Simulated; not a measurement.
# BaAg2S2, CAM-B3LYP: a self-consistent calculation at fixed positions

Program: an electronic-structure code (development build), plane waves with its own PAW datasets. The cell is strained, with displaced atoms. It was generated, and needn't be a real material.

## Input

Lengths are in Å, energies in eV and positions fractional. Keys for the starting density, mixing and convergence are left out.

```yaml
crystal:
  lattice:
    - [4.31075, 0.014249, 0.01407]
    - [-2.143034, 3.774212, -0.034934]
    - [0.023077, -0.052841, 7.047288]
  atoms:
    - { symbol: Ba, position: [0.995068, 0.991901, 0.995659] }
    - { symbol: Ag, position: [0.323755, 0.667363, 0.62199] }
    - { symbol: Ag, position: [0.67284, 0.336457, 0.374633] }
    - { symbol: S, position: [0.322798, 0.668512, 0.259755] }
    - { symbol: S, position: [0.657476, 0.33492, 0.741303] }
kpoints:
  mp_grid: { grid: [3, 3, 2], shift: [0, 0, 0] }
magnetization:
  spin_polarized: false
scf:
  occupations: { method: fermi_dirac }
hamiltonian:
  pseudopotentials: { kind: paw }
  xc: cam_b3lyp
basis:
  ecutwfc: 420
```

## Result

The hybrid ran on the mesh above. Its free energy and density were then corrected to a 5×5×3 mesh, by adding the change that a BLYP run showed between the two meshes.

- Free energy: -23011.9071 eV per cell, -4602.3814 eV per atom (its zero depends on the PAW datasets)
- Valence electrons: 60
- k-points at the start of the run: 10
- Spin: not polarised

Electrons near each atom are the smooth valence density's integral over a sphere (radii in Å: Ba 1.40, Ag 1.40, S 1.32). The spheres may overlap, only waves up to 11 Å⁻¹ are summed, and the values aren't ionic charges.

| Atom | Electrons |
|---|---|
| Ba 1 | 7.38 |
| Ag 2 | 18.08 |
| Ag 3 | 18.08 |
| S 4 | 5.44 |
| S 5 | 5.44 |

Long-wave Fourier components of the smooth valence density, as the integral over the cell of the density times exp(-iG·r), in electrons:

| h k l | d, Å | Re | Im |
|---|---|---|---|
| 0 0 1 | 7.047 | -17.7 | -0.05 |
| 0 1 0 | 3.781 | -13.6 | 0.46 |
| 1 0 0 | 3.756 | -12.0 | -0.21 |
| 1 -1 0 | 3.734 | -14.4 | -0.72 |
| 0 0 2 | 3.523 | -1.95 | 0.30 |
| 0 1 -1 | 3.353 | 25.0 | -0.46 |
| 1 -1 1 | 3.318 | 3.95 | 0.23 |
| 1 0 -1 | 3.317 | 1.57 | 0.38 |
| 1 0 1 | 3.312 | 24.4 | 0.47 |
| 0 1 1 | 3.311 | 3.03 | 0.24 |
| 1 -1 -1 | 3.282 | 25.0 | -0.27 |
| 0 1 -2 | 2.597 | -14.8 | 0.63 |
| 1 -1 2 | 2.580 | 22.9 | 1.03 |
| 1 0 -2 | 2.572 | 23.9 | -0.15 |

This state isn't known to be the ground state.
